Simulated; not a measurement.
# Tb2Ga2, PBE: a self-consistent calculation at fixed positions

Program: an electronic-structure code (development build), plane waves with its own PAW datasets. The cell matches entry 1523362 of the Crystallography Open Database, at 0.969 times its volume per atom.

## Input

Lengths are in Å, energies in eV and positions fractional. Keys for the starting density, mixing and convergence are left out.

```yaml
crystal:
  lattice:
    - [2.14269114, 5.39384143, 0.0]
    - [2.14269114, -5.39384143, 0.0]
    - [0.0, 0.0, -4.04785531]
  atoms:
    - { symbol: Tb, position: [0.141, 0.859, 0.75], spin: 6.0 }
    - { symbol: Tb, position: [0.859, 0.141, 0.25], spin: 6.0 }
    - { symbol: Ga, position: [0.426, 0.574, 0.75] }
    - { symbol: Ga, position: [0.574, 0.426, 0.25] }
kpoints:
  mp_grid: { grid: [5, 5, 5], shift: [0.5, 0.5, 0.0] }
magnetization:
  spin_polarized: true
scf:
  occupations: { method: fermi_dirac }
hamiltonian:
  pseudopotentials: { kind: paw }
  xc: pbe
basis:
  ecutwfc: 420
```

## Result

- Free energy: -27455.9478 eV per cell, -6863.9869 eV per atom (its zero depends on the PAW datasets)
- Energy extrapolated to zero smearing: -27455.7300 eV per cell
- Valence electrons: 64
- k-points at the start of the run: 27
- Spin: collinear
- Total spin moment of the cell: about 12.6 μB

Electrons near each atom are the smooth valence density's integral over a sphere (radii in Å: Tb 1.40, Ga 1.40). The spheres may overlap, only waves up to 11 Å⁻¹ are summed, and the values aren't ionic charges. The spin moments are the program's own, from other spheres that don't overlap.

| Atom | Electrons | Spin moment, μB |
|---|---|---|
| Tb 1 | 16.74 | 5.98 |
| Tb 2 | 16.74 | 5.98 |
| Ga 3 | 12.25 | 0.00 |
| Ga 4 | 12.25 | 0.00 |

Long-wave Fourier components of the smooth valence density, as its integral over the cell times exp(-iG·r), in electrons:

| h k l | d, Å | Re | Im |
|---|---|---|---|
| 1 -1 0 | 5.394 | 7.44 | 0.00 |
| 0 1 0 | 3.983 | -1.10 | 0.00 |
| 1 0 0 | 3.983 | -1.10 | 0.00 |
| 1 -1 1 | 3.238 | 8.51 | 0.00 |
| 1 -1 -1 | 3.238 | -8.51 | 0.00 |
| 0 1 1 | 2.839 | -25.0 | 0.00 |
| 0 1 -1 | 2.839 | 25.0 | 0.00 |
| 1 0 1 | 2.839 | 25.0 | 0.00 |
| 1 0 -1 | 2.839 | -25.0 | 0.00 |
| 1 -2 0 | 2.755 | -22.0 | 0.00 |
| 2 -1 0 | 2.755 | -22.0 | 0.00 |
| 2 -2 0 | 2.697 | -24.4 | 0.00 |
| 1 -2 1 | 2.277 | 23.2 | 0.00 |
| 1 -2 -1 | 2.277 | -23.2 | 0.00 |

This state isn't known to be the ground state. An open f shell has many self-consistent states, and a run often ends in a higher one.
